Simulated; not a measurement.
# Cs2Sb2O4, r2SCAN: a self-consistent calculation at fixed positions

Program: an electronic-structure code (development build), plane waves with its own PAW datasets. The cell is strained, with displaced atoms. It was generated, and needn't be a real material.

## Input

Lengths are in Å, energies in eV and positions fractional. Keys for the starting density, mixing and convergence are left out.

```yaml
crystal:
  lattice:
    - [3.803608, 5.064254, -0.245517]
    - [4.069806, -5.284959, 0.010766]
    - [3.00065, 0.043885, -4.849882]
  atoms:
    - { symbol: Cs, position: [0.663229, 0.356646, 0.749619] }
    - { symbol: Cs, position: [0.353289, 0.65446, 0.251642] }
    - { symbol: Sb, position: [0.071736, 0.906278, 0.763006] }
    - { symbol: Sb, position: [0.913279, 0.090499, 0.234474] }
    - { symbol: O, position: [0.777668, 0.864315, 0.709528] }
    - { symbol: O, position: [0.139675, 0.223698, 0.787535] }
    - { symbol: O, position: [0.233601, 0.136177, 0.280231] }
    - { symbol: O, position: [0.885216, 0.787235, 0.190311] }
kpoints:
  mp_grid: { grid: [4, 3, 4], shift: [0.0, 0.5, 0.5] }
magnetization:
  spin_polarized: false
scf:
  occupations: { method: fermi_dirac }
  lower_state_search: "off"
hamiltonian:
  pseudopotentials: { kind: paw }
  xc: r2scan
basis:
  ecutwfc: 500
```

## Result

- Free energy: -26646.3723 eV per cell, -3330.7965 eV per atom (its zero depends on the PAW datasets)
- Energy extrapolated to zero smearing: -26646.3723 eV per cell
- Valence electrons: 72
- k-points at the start of the run: 24
- Spin: not polarised

Electrons near each atom are the smooth valence density's integral over a sphere (radii in Å: Cs 1.40, Sb 1.40, O 0.95). The spheres may overlap, only waves up to 11 Å⁻¹ are summed, and the values aren't ionic charges.

| Atom | Electrons |
|---|---|
| Cs 1 | 6.70 |
| Cs 2 | 6.70 |
| Sb 3 | 13.30 |
| Sb 4 | 13.08 |
| O 5 | 5.69 |
| O 6 | 5.66 |
| O 7 | 5.62 |
| O 8 | 5.70 |

Long-wave Fourier components of the smooth valence density, as the integral over the cell of the density times exp(-iG·r), in electrons:

| h k l | d, Å | Re | Im |
|---|---|---|---|
| 0 1 0 | 5.731 | 23.0 | 0.38 |
| 1 0 0 | 5.361 | 23.8 | 0.61 |
| 1 -1 0 | 5.163 | 26.1 | -0.28 |
| 0 1 1 | 4.912 | -0.59 | -0.48 |
| 1 0 1 | 4.912 | 2.39 | 1.22 |
| 0 0 1 | 4.753 | 2.79 | 0.20 |
| 1 1 1 | 3.882 | 0.77 | -0.26 |
| 1 -1 1 | 3.594 | 16.2 | 0.59 |
| 1 -1 -1 | 3.408 | -12.2 | -1.42 |
| 1 1 0 | 3.280 | 14.1 | 1.30 |
| 0 2 1 | 3.170 | -30.5 | -0.27 |
| 1 -2 0 | 3.144 | 9.90 | -0.17 |
| 0 1 -1 | 3.043 | 3.74 | 0.83 |
| 2 0 1 | 3.040 | 29.6 | 0.26 |

This state isn't known to be the ground state.
